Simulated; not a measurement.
# Ni2O4Ag2, PBEsol with spin-orbit coupling: a self-consistent calculation at fixed positions

Program: an electronic-structure code (development build), plane waves with its own PAW datasets. The cell is a known structure type with other elements put in, at an estimated volume. It was generated, and needn't be a real material.

## Input

Lengths are in Å, energies in eV and positions fractional. Keys for the starting density, mixing and convergence are left out.

```yaml
crystal:
  lattice:
    - [2.96760239, -1.71334556, 6.13404003]
    - [-1.4838012, 2.57002336, 0.0]
    - [2.96760239, 1.71334556, -6.13404003]
  atoms:
    - { symbol: Ni, position: [0.0, 0.0, 0.5], spin: 2, spin_axis: [0.18915, 0.93566, 0.29793] }
    - { symbol: Ni, position: [0.5, 0.0, 0.0], spin: 2, spin_axis: [0.18915, 0.93566, 0.29793] }
    - { symbol: O, position: [0.2238, 0.2238, 0.8881] }
    - { symbol: O, position: [0.7238, 0.2238, 0.3881] }
    - { symbol: O, position: [0.2762, 0.7762, 0.6119] }
    - { symbol: O, position: [0.7762, 0.7762, 0.1119] }
    - { symbol: Ag, position: [0.0, 0.0, 0.0] }
    - { symbol: Ag, position: [0.5, 0.0, 0.5] }
kpoints:
  mp_grid: { grid: [4, 7, 4], shift: [0.5, 0.0, 0.0] }
magnetization:
  noncollinear: true
  spin_orbit: true
scf:
  occupations: { method: fermi_dirac, width: 0.0448 }
hamiltonian:
  pseudopotentials: { kind: paw_fr }
  xc: pbesol
total_charge: 1
basis:
  ecutwfc: 420
```

## Result

- Free energy: -28909.6011 eV per cell, -3613.7001 eV per atom (its zero depends on the PAW datasets)
- Energy extrapolated to zero smearing: -28909.5867 eV per cell
- Valence electrons: 97
- k-points at the start of the run: 56
- Spin: spinor wavefunctions
- Total spin moment of the cell: about (0.1, 0.5, 0.1) μB

Electrons near each atom are the smooth valence density's integral over a sphere (radii in Å: Ni 1.38, O 0.95, Ag 1.40). The spheres may overlap, only waves up to 11 Å⁻¹ are summed, and the values aren't ionic charges. The spin moments are the program's own, under a smooth weight round each atom that overlaps its neighbours', so an atom can show some of a neighbour's spin and they needn't add up to the total.

| Atom | Electrons | Spin moment (x, y, z), μB |
|---|---|---|
| Ni 1 | 18.05 | 0.04, 0.21, 0.07 |
| Ni 2 | 18.05 | 0.04, 0.21, 0.07 |
| O 3 | 5.52 | 0.01, 0.04, 0.01 |
| O 4 | 5.52 | 0.01, 0.04, 0.01 |
| O 5 | 5.52 | 0.01, 0.04, 0.01 |
| O 6 | 5.52 | 0.01, 0.04, 0.01 |
| Ag 7 | 18.01 | 0.00, -0.01, 0.00 |
| Ag 8 | 18.01 | 0.00, -0.01, 0.00 |

Long-wave Fourier components of the smooth valence density, as its integral over the cell times exp(-iG·r), in electrons:

| h k l | d, Å | Re | Im |
|---|---|---|---|
| 1 0 -1 | 6.134 | -10.5 | 0.00 |
| 2 0 -2 | 3.067 | 44.3 | 0.00 |
| 1 -1 -1 | 2.545 | 8.98 | 0.00 |
| 1 -1 1 | 2.545 | 8.98 | 0.00 |
| 1 0 1 | 2.545 | 8.98 | 0.00 |
| 0 1 0 | 2.475 | 48.0 | 0.00 |
| 2 -1 0 | 2.475 | 48.0 | 0.00 |
| 0 0 2 | 2.475 | 48.0 | 0.00 |
| 2 -1 -2 | 2.244 | 29.2 | 0.00 |
| 0 1 -2 | 2.244 | 29.2 | 0.00 |
| 2 0 0 | 2.244 | 29.2 | 0.00 |
| 1 1 -1 | 2.107 | -15.5 | 0.00 |
| 3 -1 -1 | 2.107 | -15.5 | 0.00 |
| 1 0 -3 | 2.107 | -15.5 | 0.00 |

This state isn't known to be the ground state.
